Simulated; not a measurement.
# Ni2SrSb2, r2SCAN: a self-consistent calculation at fixed positions

Program: an electronic-structure code (development build), plane waves with its own PAW datasets. The cell is a known structure type with other elements put in, then strained and with its atoms displaced. It was generated, and needn't be a real material.

## Input

Lengths are in Å, energies in eV and positions fractional. Keys for the starting density, mixing and convergence are left out.

```yaml
crystal:
  lattice:
    - [2.199387, 3.822018, 0.013602]
    - [-2.211773, 3.829169, 0.015891]
    - [-0.003925, 0.029197, 7.5942]
  atoms:
    - { symbol: Ni, position: [0.337765, 0.344896, 0.60787] }
    - { symbol: Ni, position: [0.729192, 0.660898, 0.381636] }
    - { symbol: Sr, position: [0.021354, 0.013092, 0.020006] }
    - { symbol: Sb, position: [0.391289, 0.320264, 0.234541] }
    - { symbol: Sb, position: [0.670823, 0.630728, 0.719214] }
kpoints:
  mp_grid: { grid: [5, 5, 3], shift: [0.0, 0.0, 0.0] }
magnetization:
  spin_polarized: false
scf:
  occupations: { method: cold, width: 0.151 }
  lower_state_search: "off"
hamiltonian:
  pseudopotentials: { kind: paw }
  xc: r2scan
basis:
  ecutwfc: 500
```

## Result

- Free energy: -28244.4790 eV per cell, -5648.8958 eV per atom (its zero depends on the PAW datasets)
- Energy extrapolated to zero smearing: -28244.4738 eV per cell
- Valence electrons: 76
- k-points at the start of the run: 38
- Spin: not polarised

Electrons near each atom are the smooth valence density's integral over a sphere (radii in Å: Ni 1.38, Sr 1.40, Sb 1.40). The spheres may overlap, only waves up to 11 Å⁻¹ are summed, and the values aren't ionic charges.

| Atom | Electrons |
|---|---|
| Ni 1 | 17.32 |
| Ni 2 | 17.31 |
| Sr 3 | 8.10 |
| Sb 4 | 13.20 |
| Sb 5 | 13.19 |

Long-wave Fourier components of the smooth valence density, as the integral over the cell of the density times exp(-iG·r), in electrons:

| h k l | d, Å | Re | Im |
|---|---|---|---|
| 0 0 1 | 7.594 | -18.8 | -2.14 |
| 0 1 0 | 3.827 | -22.3 | -2.03 |
| 1 1 0 | 3.825 | -17.9 | 3.13 |
| 1 0 0 | 3.816 | -17.2 | 3.91 |
| 0 0 2 | 3.797 | -10.0 | -7.19 |
| 1 1 1 | 3.427 | 22.3 | 0.55 |
| 0 1 1 | 3.424 | 17.8 | -5.38 |
| 1 0 1 | 3.414 | 15.2 | -5.06 |
| 0 1 -1 | 3.411 | 18.1 | 0.55 |
| 1 1 -1 | 3.406 | 14.2 | -4.31 |
| 1 0 -1 | 3.406 | 9.81 | -2.76 |
| 1 1 2 | 2.705 | 24.4 | -4.04 |
| 0 1 2 | 2.702 | -10.3 | 2.03 |
| 1 0 2 | 2.696 | -9.84 | 3.23 |

This state isn't known to be the ground state. Spin polarisation was switched off, and a magnetic state may lie much lower.
